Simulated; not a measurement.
# Ba3In2Br2O5, r2SCAN: a self-consistent calculation at fixed positions

Program: an electronic-structure code (development build), plane waves with its own PAW datasets. The cell is strained, with displaced atoms. It was generated, and needn't be a real material.

## Input

Lengths are in Å, energies in eV and positions fractional. Keys for the starting density, mixing and convergence are left out.

```yaml
crystal:
  lattice:
    - [0.013677, 4.144152, 0.003435]
    - [4.123466, 0.013677, 0.018329]
    - [2.01288, 2.068478, -12.573072]
  atoms:
    - { symbol: Ba, position: [0.495455, 0.501411, 0.998781] }
    - { symbol: Ba, position: [0.327849, 0.347889, 0.308191] }
    - { symbol: Ba, position: [0.670588, 0.663607, 0.688774] }
    - { symbol: In, position: [0.072761, 0.065835, 0.845634] }
    - { symbol: In, position: [0.93269, 0.930735, 0.154603] }
    - { symbol: Br, position: [0.206864, 0.204141, 0.593969] }
    - { symbol: Br, position: [0.780038, 0.781396, 0.414031] }
    - { symbol: O, position: [0.612413, 0.086833, 0.823143] }
    - { symbol: O, position: [0.099177, 0.583454, 0.820398] }
    - { symbol: O, position: [0.402369, 0.901282, 0.178174] }
    - { symbol: O, position: [0.886394, 0.423654, 0.181638] }
    - { symbol: O, position: [0.008406, 0.996266, 0.006785] }
kpoints:
  mp_grid: { grid: [5, 5, 2], shift: [0.0, 0.0, 0.0] }
magnetization:
  spin_polarized: false
scf:
  occupations: { method: gaussian, width: 0.0768 }
  lower_state_search: "off"
hamiltonian:
  pseudopotentials: { kind: paw }
  xc: r2scan
total_charge: -1
basis:
  ecutwfc: 500
```

## Result

- Free energy: -37547.2600 eV per cell, -3128.9383 eV per atom (its zero depends on the PAW datasets)
- Energy extrapolated to zero smearing: -37547.2555 eV per cell
- Valence electrons: 101
- k-points at the start of the run: 26
- Spin: not polarised

Electrons near each atom are the smooth valence density's integral over a sphere (radii in Å: Ba 1.40, In 1.40, Br 1.40, O 0.95). The spheres may overlap, only waves up to 11 Å⁻¹ are summed, and the values aren't ionic charges.

| Atom | Electrons |
|---|---|
| Ba 1 | 7.40 |
| Ba 2 | 7.50 |
| Ba 3 | 7.50 |
| In 4 | 12.09 |
| In 5 | 12.29 |
| Br 6 | 6.26 |
| Br 7 | 6.25 |
| O 8 | 5.77 |
| O 9 | 5.76 |
| O 10 | 5.77 |
| O 11 | 5.76 |
| O 12 | 5.86 |

Long-wave Fourier components of the smooth valence density, as its integral over the cell times exp(-iG·r), in electrons:

| h k l | d, Å | Re | Im |
|---|---|---|---|
| 0 0 1 | 12.584 | 21.5 | -0.03 |
| 0 0 2 | 6.292 | -15.5 | -0.67 |
| 0 0 3 | 4.194 | -17.4 | 0.03 |
| 1 0 0 | 4.090 | 13.7 | 0.10 |
| 1 0 1 | 4.088 | 12.0 | -0.20 |
| 0 1 0 | 4.075 | 12.8 | 1.20 |
| 0 1 1 | 4.063 | 13.1 | 0.83 |
| 1 0 -1 | 3.718 | 6.69 | -0.83 |
| 0 1 -1 | 3.713 | 6.43 | -0.45 |
| 1 0 2 | 3.713 | 4.06 | -0.67 |
| 0 1 2 | 3.688 | 5.61 | -0.56 |
| 0 1 -2 | 3.204 | -5.52 | 0.67 |
| 1 0 -2 | 3.202 | -6.30 | 0.00 |
| 1 0 3 | 3.197 | -5.67 | -1.77 |

This state isn't known to be the ground state.
